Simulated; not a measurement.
# Zn2O12Ge2, r2SCAN: a self-consistent calculation at fixed positions

Program: an electronic-structure code (development build), plane waves with its own PAW datasets. The cell is a slab in vacuum. It was generated, and needn't be a real material.

## Input

Lengths are in Å, energies in eV and positions fractional. Keys for the starting density, mixing and convergence are left out.

```yaml
crystal:
  lattice:
    - [7.003083, 0.0, 0.0]
    - [0.366628, -5.052718, 0.0]
    - [0.0, 0.0, 21.24442263]
  atoms:
    - { symbol: Zn, position: [0.948527, 0.533694, 0.49047071] }
    - { symbol: Zn, position: [0.456602, 0.054216, 0.59989499] }
    - { symbol: O, position: [0.167282, 0.096749, 0.4117703] }
    - { symbol: O, position: [0.646959, 0.589116, 0.52877094] }
    - { symbol: O, position: [0.859027, 0.380304, 0.40010501] }
    - { symbol: O, position: [0.350708, 0.917774, 0.50688509] }
    - { symbol: O, position: [0.552833, 0.682215, 0.41793798] }
    - { symbol: O, position: [0.059295, 0.175802, 0.53143351] }
    - { symbol: O, position: [0.233327, 0.536344, 0.43894666] }
    - { symbol: O, position: [0.736369, 0.028726, 0.55327342] }
    - { symbol: O, position: [0.543869, 0.238068, 0.46552718] }
    - { symbol: O, position: [0.020802, 0.73534, 0.57517622] }
    - { symbol: O, position: [0.834709, 0.920115, 0.44437713] }
    - { symbol: O, position: [0.325898, 0.409244, 0.56024827] }
    - { symbol: Ge, position: [0.452011, 0.546248, 0.48693239] }
    - { symbol: Ge, position: [0.937753, 0.052159, 0.59786643] }
kpoints:
  mp_grid: { grid: [3, 4, 1], shift: [0.0, 0.5, 0.0] }
magnetization:
  spin_polarized: false
scf:
  occupations: { method: fermi_dirac }
  lower_state_search: "off"
hamiltonian:
  pseudopotentials: { kind: paw }
  xc: r2scan
efield:
  axis: 3
  dipole_correction: true
basis:
  ecutwfc: 500
```

## Result

- Free energy: -22034.8169 eV per cell, -1377.1761 eV per atom (its zero depends on the PAW datasets)
- Energy extrapolated to zero smearing: -22034.4785 eV per cell
- Valence electrons: 124
- k-points at the start of the run: 6
- Spin: not polarised

Electrons near each atom are the smooth valence density's integral over a sphere (radii in Å: Zn 1.40, O 0.95, Ge 1.40). The spheres may overlap, only waves up to 11 Å⁻¹ are summed, and the values aren't ionic charges.

| Atom | Electrons |
|---|---|
| Zn 1 | 11.01 |
| Zn 2 | 10.80 |
| O 3 | 5.01 |
| O 4 | 5.63 |
| O 5 | 5.11 |
| O 6 | 5.34 |
| O 7 | 5.34 |
| O 8 | 5.50 |
| O 9 | 5.39 |
| O 10 | 5.56 |
| O 11 | 5.43 |
| O 12 | 5.60 |
| O 13 | 5.09 |
| O 14 | 5.44 |
| Ge 15 | 15.72 |
| Ge 16 | 14.48 |

Long-wave Fourier components of the smooth valence density, as its integral over the cell times exp(-iG·r), in electrons:

| h k l | d, Å | Re | Im |
|---|---|---|---|
| 0 0 1 | 21.244 | -113 | 7.15 |
| 0 0 2 | 10.622 | 83.2 | -11.1 |
| 0 0 3 | 7.082 | -45.5 | 10.2 |
| 1 0 0 | 6.985 | -0.32 | 1.49 |
| 1 0 1 | 6.635 | 1.21 | 0.89 |
| 1 0 -1 | 6.635 | 1.68 | -2.86 |
| 1 0 2 | 5.836 | -3.74 | -3.88 |
| 1 0 -2 | 5.836 | -4.85 | 3.36 |
| 0 0 4 | 5.311 | 11.2 | -5.18 |
| 0 1 0 | 5.053 | 0.23 | -2.78 |
| 1 0 3 | 4.973 | 6.64 | 6.68 |
| 1 0 -3 | 4.973 | 8.57 | -3.51 |
| 0 1 1 | 4.916 | 5.54 | 15.7 |
| 0 1 -1 | 4.916 | 0.27 | -13.0 |

This state isn't known to be the ground state.
